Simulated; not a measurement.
# NaF6P, Hartree-Fock: a self-consistent calculation at fixed positions

Program: an electronic-structure code (development build), plane waves with its own PAW datasets. The cell matches entry 1521416 of the Crystallography Open Database, at 0.977 times its volume per atom.

## Input

Lengths are in Å, energies in eV and positions fractional. Keys for the starting density, mixing and convergence are left out.

```yaml
crystal:
  lattice:
    - [0.0, 3.777502, 3.777502]
    - [3.777502, 0.0, 3.777502]
    - [3.777502, 3.777502, 0.0]
  atoms:
    - { symbol: Na, position: [0.5, 0.5, 0.5] }
    - { symbol: F, position: [0.7971, 0.2029, 0.2029] }
    - { symbol: F, position: [0.2029, 0.7971, 0.2029] }
    - { symbol: F, position: [0.2029, 0.7971, 0.7971] }
    - { symbol: F, position: [0.7971, 0.2029, 0.7971] }
    - { symbol: F, position: [0.2029, 0.2029, 0.7971] }
    - { symbol: F, position: [0.7971, 0.7971, 0.2029] }
    - { symbol: P, position: [0.0, 0.0, 0.0] }
kpoints:
  mp_grid: { grid: [3, 3, 3], shift: [0, 0, 0] }
magnetization:
  spin_polarized: false
scf:
  occupations: { method: fermi_dirac }
hamiltonian:
  pseudopotentials: { kind: paw }
  xc: hf
total_charge: -1
basis:
  ecutwfc: 420
```

## Result

The hybrid ran on the mesh above. Its free energy and density were then corrected to a 4×4×4 mesh, by adding the change that a PBE run showed between the two meshes.

- Free energy: -7013.5703 eV per cell, -876.6963 eV per atom (its zero depends on the PAW datasets)
- Valence electrons: 57
- k-points at the start of the run: 4
- Spin: not polarised

Electrons near each atom are the smooth valence density's integral over a sphere (radii in Å: Na 1.40, F 0.96, P 1.39). The spheres may overlap, only waves up to 11 Å⁻¹ are summed, and the values aren't ionic charges.

| Atom | Electrons |
|---|---|
| Na 1 | 8.43 |
| F 2 | 7.04 |
| F 3 | 7.04 |
| F 4 | 7.04 |
| F 5 | 7.04 |
| F 6 | 7.04 |
| F 7 | 7.04 |
| P 8 | 13.92 |

Long-wave Fourier components of the smooth valence density, as its integral over the cell times exp(-iG·r), in electrons:

| h k l | d, Å | Re | Im |
|---|---|---|---|
| 0 0 1 | 4.362 | 6.03 | 0.00 |
| 0 1 0 | 4.362 | 6.03 | 0.00 |
| 1 0 0 | 4.362 | 6.03 | 0.00 |
| 1 1 1 | 4.362 | 6.03 | 0.00 |
| 0 1 1 | 3.777 | 23.2 | 0.00 |
| 1 0 1 | 3.777 | 23.2 | 0.00 |
| 1 1 0 | 3.777 | 23.2 | 0.00 |
| 1 1 2 | 2.671 | 0.56 | 0.00 |
| 1 2 1 | 2.671 | 0.56 | 0.00 |
| 1 -1 0 | 2.671 | 0.56 | 0.00 |
| 2 1 1 | 2.671 | 0.56 | 0.00 |
| 0 1 -1 | 2.671 | 0.56 | 0.00 |
| 1 0 -1 | 2.671 | 0.56 | 0.00 |
| 1 2 2 | 2.278 | -7.02 | 0.00 |

This state isn't known to be the ground state.
